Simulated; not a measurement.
# Ba2Hg, a composed functional: a self-consistent calculation at fixed positions

Program: an electronic-structure code (development build), plane waves with its own PAW datasets. The cell is strained, with displaced atoms. It was generated, and needn't be a real material.

## Input

Lengths are in Å, energies in eV and positions fractional. Keys for the starting density, mixing and convergence are left out.

```yaml
crystal:
  lattice:
    - [0.000172, 4.245422, 0.005022]
    - [4.211515, 0.000172, 0.033284]
    - [2.045654, 2.113717, -7.63362]
  atoms:
    - { symbol: Ba, position: [0.336324, 0.397285, 0.259558] }
    - { symbol: Ba, position: [0.621673, 0.602111, 0.746177] }
    - { symbol: Hg, position: [0.007525, 0.967216, 0.996392] }
kpoints:
  mp_grid: { grid: [5, 5, 3], shift: [0.0, 0.5, 0.5] }
magnetization:
  spin_polarized: false
scf:
  occupations: { method: fermi_dirac }
  lower_state_search: "off"
hamiltonian:
  pseudopotentials: { kind: paw }
  xc:
    exchange: { pbe: { weight: 1.0, kappa: 0.911, mu: 0.2418 } }
    correlation: pbe
basis:
  ecutwfc: 420
```

## Result

- Free energy: -25802.3993 eV per cell, -8600.7998 eV per atom (its zero depends on the PAW datasets)
- Energy extrapolated to zero smearing: -25802.3531 eV per cell
- Valence electrons: 40
- k-points at the start of the run: 38
- Spin: not polarised

Electrons near each atom are the smooth valence density's integral over a sphere (radii in Å: Ba 1.40, Hg 1.40). The spheres may overlap, only waves up to 11 Å⁻¹ are summed, and the values aren't ionic charges.

| Atom | Electrons |
|---|---|
| Ba 1 | 7.35 |
| Ba 2 | 7.35 |
| Hg 3 | 18.59 |

Long-wave Fourier components of the smooth valence density, as its integral over the cell times exp(-iG·r), in electrons:

| h k l | d, Å | Re | Im |
|---|---|---|---|
| 0 0 1 | 7.652 | 17.9 | 0.44 |
| 1 0 0 | 4.093 | 8.85 | -1.59 |
| 1 0 1 | 4.088 | 7.52 | -1.28 |
| 0 1 0 | 4.077 | 6.68 | 3.13 |
| 0 1 1 | 4.044 | 8.99 | 3.56 |
| 0 0 2 | 3.826 | 5.11 | 1.02 |
| 0 1 -1 | 3.273 | 18.1 | 2.55 |
| 1 0 -1 | 3.267 | 19.5 | 0.00 |
| 1 0 2 | 3.259 | 18.6 | 0.47 |
| 0 1 2 | 3.223 | 19.3 | 3.07 |
| 1 1 1 | 2.990 | 19.0 | 3.03 |
| 1 -1 0 | 2.990 | 18.6 | -2.28 |
| 1 1 0 | 2.797 | 11.6 | 1.86 |
| 1 -1 1 | 2.794 | 12.5 | -2.54 |

This state isn't known to be the ground state.
